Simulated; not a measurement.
# Rb4S6, PBE: a self-consistent calculation at fixed positions

Program: an electronic-structure code (development build), plane waves with its own PAW datasets. The cell is a known structure type with other elements put in, then strained and with its atoms displaced. It was generated, and needn't be a real material.

## Input

Lengths are in Å, energies in eV and positions fractional. Keys for the starting density, mixing and convergence are left out.

```yaml
crystal:
  lattice:
    - [3.788045, 5.206288, -0.030054]
    - [3.729598, -5.164001, 0.018463]
    - [0.011769, 0.035644, -7.641536]
  atoms:
    - { symbol: Rb, position: [0.105349, 0.924779, 0.052819] }
    - { symbol: Rb, position: [0.907153, 0.095043, 0.539362] }
    - { symbol: S, position: [0.792843, 0.215921, 0.009538] }
    - { symbol: S, position: [0.217141, 0.801798, 0.483844] }
    - { symbol: S, position: [0.078281, 0.405237, 0.184225] }
    - { symbol: S, position: [0.919452, 0.596331, 0.670277] }
    - { symbol: S, position: [0.584075, 0.928175, 0.179475] }
    - { symbol: S, position: [0.403486, 0.092006, 0.655983] }
    - { symbol: Rb, position: [0.580597, 0.430916, 0.350162] }
    - { symbol: Rb, position: [0.437383, 0.567431, 0.813286] }
kpoints:
  mp_grid: { grid: [3, 3, 3], shift: [0.5, 0.5, 0.5] }
magnetization:
  spin_polarized: false
scf:
  occupations: { method: fermi_dirac }
  lower_state_search: "off"
hamiltonian:
  pseudopotentials: { kind: paw }
  xc: pbe
basis:
  ecutwfc: 420
```

## Result

- Free energy: -18488.5749 eV per cell, -1848.8575 eV per atom (its zero depends on the PAW datasets)
- Energy extrapolated to zero smearing: -18488.5708 eV per cell
- Valence electrons: 72
- k-points at the start of the run: 14
- Spin: not polarised

Electrons near each atom are the smooth valence density's integral over a sphere (radii in Å: Rb 1.40, S 1.32). The spheres may overlap, only waves up to 11 Å⁻¹ are summed, and the values aren't ionic charges.

| Atom | Electrons |
|---|---|
| Rb 1 | 7.48 |
| Rb 2 | 7.49 |
| S 3 | 5.14 |
| S 4 | 5.10 |
| S 5 | 5.19 |
| S 6 | 5.16 |
| S 7 | 5.18 |
| S 8 | 5.22 |
| Rb 9 | 7.48 |
| Rb 10 | 7.46 |

Long-wave Fourier components of the smooth valence density, as its integral over the cell times exp(-iG·r), in electrons:

| h k l | d, Å | Re | Im |
|---|---|---|---|
| 0 0 1 | 7.641 | -2.85 | -1.20 |
| 1 0 0 | 6.119 | 1.53 | -0.05 |
| 0 1 0 | 6.054 | 2.39 | -1.50 |
| 1 -1 0 | 5.185 | -2.71 | -1.13 |
| 1 0 1 | 4.795 | 3.68 | -2.26 |
| 1 0 -1 | 4.758 | -1.77 | -0.04 |
| 0 1 -1 | 4.752 | 4.18 | 2.41 |
| 0 1 1 | 4.738 | -2.43 | -1.13 |
| 1 -1 1 | 4.309 | 1.25 | 6.85 |
| 1 -1 -1 | 4.272 | -2.09 | 2.63 |
| 0 0 2 | 3.821 | 2.41 | -8.69 |
| 1 1 0 | 3.759 | 13.5 | -2.07 |
| 1 1 1 | 3.377 | -1.22 | -0.55 |
| 1 1 -1 | 3.369 | 0.33 | -0.60 |

This state isn't known to be the ground state.
